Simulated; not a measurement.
# Sn4Zn2Na12, PBE: a self-consistent calculation at fixed positions

Program: an electronic-structure code (development build), plane waves with its own PAW datasets. The cell is a slab in vacuum. It was generated, and needn't be a real material.

## Input

Lengths are in Å, energies in eV and positions fractional. Keys for the starting density, mixing and convergence are left out.

```yaml
crystal:
  lattice:
    - [10.920391, 0.0, 0.0]
    - [-1.298418, -5.296705, 0.0]
    - [0.0, 0.0, 17.828096]
  atoms:
    - { symbol: Sn, position: [0.718097, 0.216784, 0.023196] }
    - { symbol: Sn, position: [0.460388, 0.576315, 0.261447] }
    - { symbol: Sn, position: [0.19168, 0.904684, 0.044462] }
    - { symbol: Sn, position: [0.941842, 0.346251, 0.271283] }
    - { symbol: Zn, position: [0.813772, 0.247734, 0.157714] }
    - { symbol: Zn, position: [0.563952, 0.653202, 0.384294] }
    - { symbol: Na, position: [0.612775, 0.645918, 0.103292] }
    - { symbol: Na, position: [0.343506, 0.0346, 0.327576] }
    - { symbol: Na, position: [0.045253, 0.876514, 0.200264] }
    - { symbol: Na, position: [0.776661, 0.284108, 0.440131] }
    - { symbol: Na, position: [0.026253, 0.356407, 0.039826] }
    - { symbol: Na, position: [0.765265, 0.759965, 0.271799] }
    - { symbol: Na, position: [0.871784, 0.785072, 0.046928] }
    - { symbol: Na, position: [0.615339, 0.142603, 0.272211] }
    - { symbol: Na, position: [0.216551, 0.467871, 0.170845] }
    - { symbol: Na, position: [0.962864, 0.854191, 0.404854] }
    - { symbol: Na, position: [0.433616, 0.072836, 0.145908] }
    - { symbol: Na, position: [0.160142, 0.442466, 0.3739] }
kpoints:
  mp_grid: { grid: [2, 4, 1], shift: [0.5, 0.0, 0.0] }
magnetization:
  spin_polarized: false
scf:
  occupations: { method: fermi_dirac }
  lower_state_search: "off"
hamiltonian:
  pseudopotentials: { kind: paw }
  xc: pbe
basis:
  ecutwfc: 420
```

## Result

- Free energy: -48570.0528 eV per cell, -2698.3363 eV per atom (its zero depends on the PAW datasets)
- Energy extrapolated to zero smearing: -48569.8673 eV per cell
- Valence electrons: 188
- k-points at the start of the run: 4
- Spin: not polarised

Electrons near each atom are the smooth valence density's integral over a sphere (radii in Å: Sn 1.40, Zn 1.40, Na 1.40). The spheres may overlap, only waves up to 11 Å⁻¹ are summed, and the values aren't ionic charges.

| Atom | Electrons |
|---|---|
| Sn 1 | 12.20 |
| Sn 2 | 12.34 |
| Sn 3 | 12.12 |
| Sn 4 | 12.31 |
| Zn 5 | 11.28 |
| Zn 6 | 11.08 |
| Na 7 | 8.26 |
| Na 8 | 8.25 |
| Na 9 | 8.30 |
| Na 10 | 8.19 |
| Na 11 | 8.29 |
| Na 12 | 8.30 |
| Na 13 | 8.28 |
| Na 14 | 8.32 |
| Na 15 | 8.28 |
| Na 16 | 8.22 |
| Na 17 | 8.26 |
| Na 18 | 8.25 |

Long-wave Fourier components of the smooth valence density, as its integral over the cell times exp(-iG·r), in electrons:

| h k l | d, Å | Re | Im |
|---|---|---|---|
| 0 0 1 | 17.828 | 29.9 | -124 |
| 1 0 0 | 10.606 | 9.61 | 23.7 |
| 1 0 1 | 9.115 | 21.5 | 3.03 |
| 1 0 -1 | 9.115 | -0.57 | 1.01 |
| 0 0 2 | 8.914 | -14.3 | -7.83 |
| 1 0 2 | 6.824 | 15.1 | 0.05 |
| 1 0 -2 | 6.824 | 16.0 | 13.5 |
| 0 0 3 | 5.943 | 26.5 | -23.8 |
| 2 0 0 | 5.303 | -0.91 | -3.14 |
| 0 1 0 | 5.297 | -4.96 | -6.77 |
| 1 -1 0 | 5.266 | -12.4 | 5.85 |
| 1 0 3 | 5.184 | 3.88 | -8.26 |
| 1 0 -3 | 5.184 | -1.87 | 10.5 |
| 2 0 1 | 5.083 | -10.1 | -16.1 |

This state isn't known to be the ground state.
